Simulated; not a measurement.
# IrSn6Ba2Sc, PBE0: a self-consistent calculation at fixed positions

Program: an electronic-structure code (development build), plane waves with its own PAW datasets. The cell is a known structure type with other elements put in, at an estimated volume. It was generated, and needn't be a real material.

## Input

Lengths are in Å, energies in eV and positions fractional. Keys for the starting density, mixing and convergence are left out.

```yaml
crystal:
  lattice:
    - [7.050806, 0.0, 0.0]
    - [3.474122, 6.1355, 0.0]
    - [3.474122, 2.025237, 5.791608]
  atoms:
    - { symbol: Ir, position: [0.5, 0.5, 0.5] }
    - { symbol: Sn, position: [0.7222, 0.7222, 0.2747] }
    - { symbol: Sn, position: [0.2747, 0.7222, 0.7222] }
    - { symbol: Sn, position: [0.7222, 0.2747, 0.7222] }
    - { symbol: Sn, position: [0.2778, 0.2778, 0.7253] }
    - { symbol: Sn, position: [0.2778, 0.7253, 0.2778] }
    - { symbol: Sn, position: [0.7253, 0.2778, 0.2778] }
    - { symbol: Ba, position: [0.2505, 0.2505, 0.2505] }
    - { symbol: Ba, position: [0.7495, 0.7495, 0.7495] }
    - { symbol: Sc, position: [0.0, 0.0, 0.0] }
kpoints:
  mp_grid: { grid: [2, 2, 2], shift: [0, 0, 0] }
magnetization:
  spin_polarized: false
scf:
  occupations: { method: methfessel_paxton, width: 0.056 }
hamiltonian:
  pseudopotentials: { kind: paw }
  xc: pbe0
basis:
  ecutwfc: 420
```

## Result

The hybrid ran on the mesh above. Its free energy and density were then corrected to a 3×3×3 mesh, by adding the change that a PBE run showed between the two meshes.

- Free energy: -62137.7180 eV per cell, -6213.7718 eV per atom (its zero depends on the PAW datasets)
- Valence electrons: 132
- k-points at the start of the run: 4
- Spin: not polarised

Electrons near each atom are the smooth valence density's integral over a sphere (radii in Å: Ir 1.40, Sn 1.40, Ba 1.40, Sc 1.40). The spheres may overlap, only waves up to 11 Å⁻¹ are summed, and the values aren't ionic charges.

| Atom | Electrons |
|---|---|
| Ir 1 | 17.97 |
| Sn 2 | 12.69 |
| Sn 3 | 12.69 |
| Sn 4 | 12.69 |
| Sn 5 | 12.69 |
| Sn 6 | 12.69 |
| Sn 7 | 12.69 |
| Ba 8 | 7.42 |
| Ba 9 | 7.42 |
| Sc 10 | 9.68 |

Long-wave Fourier components of the smooth valence density, as its integral over the cell times exp(-iG·r), in electrons:

| h k l | d, Å | Re | Im |
|---|---|---|---|
| 0 0 1 | 5.792 | -17.2 | 0.00 |
| 0 1 0 | 5.792 | -17.2 | 0.00 |
| 1 0 0 | 5.792 | -17.2 | 0.00 |
| 1 1 1 | 5.736 | -18.8 | 0.00 |
| 0 1 1 | 5.003 | 33.5 | 0.00 |
| 1 0 1 | 5.003 | 33.5 | 0.00 |
| 1 1 0 | 5.003 | 33.5 | 0.00 |
| 0 1 -1 | 3.551 | 11.1 | 0.00 |
| 1 0 -1 | 3.551 | 11.1 | 0.00 |
| 1 -1 0 | 3.551 | 11.1 | 0.00 |
| 1 1 2 | 3.525 | 11.4 | 0.00 |
| 2 1 1 | 3.525 | 11.4 | 0.00 |
| 1 2 1 | 3.525 | 11.4 | 0.00 |
| 1 -1 -1 | 3.027 | -1.25 | 0.00 |

This state isn't known to be the ground state.
